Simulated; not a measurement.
# TlSc2Al3, PBE with spin-orbit coupling: a self-consistent calculation at fixed positions

Program: an electronic-structure code (development build), plane waves with its own PAW datasets. The cell is a known structure type with other elements put in, at an estimated volume. It was generated, and needn't be a real material.

## Input

Lengths are in Å, energies in eV and positions fractional. Keys for the starting density, mixing and convergence are left out.

```yaml
crystal:
  lattice:
    - [5.679595, 0.0, 0.0]
    - [-2.839797, 4.918678, 0.0]
    - [0.0, 0.0, 4.417474]
  atoms:
    - { symbol: Tl, position: [0.0, 0.0, 0.0] }
    - { symbol: Sc, position: [0.3333, 0.6667, 0.0] }
    - { symbol: Sc, position: [0.6666, 0.3333, 0.0] }
    - { symbol: Al, position: [0.5, 0.0, 0.5] }
    - { symbol: Al, position: [0.5, 0.5, 0.5] }
    - { symbol: Al, position: [0.0, 0.5, 0.5] }
kpoints:
  mp_grid: { grid: [4, 4, 4], shift: [0.0, 0.0, 0.5] }
magnetization:
  noncollinear: true
  spin_orbit: true
scf:
  occupations: { method: fermi_dirac }
hamiltonian:
  pseudopotentials: { kind: paw_fr }
  xc: pbe
basis:
  ecutwfc: 420
```

## Result

- Free energy: -17364.3479 eV per cell, -2894.0580 eV per atom (its zero depends on the PAW datasets)
- Energy extrapolated to zero smearing: -17364.2533 eV per cell
- Valence electrons: 44
- k-points at the start of the run: 14
- Spin: spinor wavefunctions, with every site's spin moment under 0.01 μB

Electrons near each atom are the smooth valence density's integral over a sphere (radii in Å: Tl 1.40, Sc 1.40, Al 1.40). The spheres may overlap, only waves up to 11 Å⁻¹ are summed, and the values aren't ionic charges.

| Atom | Electrons |
|---|---|
| Tl 1 | 11.25 |
| Sc 2 | 9.74 |
| Sc 3 | 9.74 |
| Al 4 | 2.19 |
| Al 5 | 2.19 |
| Al 6 | 2.19 |

Long-wave Fourier components of the smooth valence density, as its integral over the cell times exp(-iG·r), in electrons:

| h k l | d, Å | Re | Im |
|---|---|---|---|
| 0 1 0 | 4.919 | -0.34 | 0.00 |
| 1 0 0 | 4.919 | -0.35 | 0.00 |
| 1 -1 0 | 4.919 | -0.35 | 0.00 |
| 0 0 1 | 4.418 | 21.7 | 0.00 |
| 0 1 1 | 3.287 | 1.51 | 0.00 |
| 0 1 -1 | 3.287 | 1.51 | 0.00 |
| 1 0 1 | 3.287 | 1.50 | 0.00 |
| 1 0 -1 | 3.287 | 1.50 | 0.00 |
| 1 -1 1 | 3.287 | 1.50 | 0.00 |
| 1 -1 -1 | 3.287 | 1.50 | 0.00 |
| 1 1 0 | 2.840 | 18.2 | 0.00 |
| 1 -2 0 | 2.840 | 18.2 | 0.00 |
| 2 -1 0 | 2.840 | 18.2 | 0.01 |
| 0 2 0 | 2.459 | 0.55 | 0.00 |

This state isn't known to be the ground state.
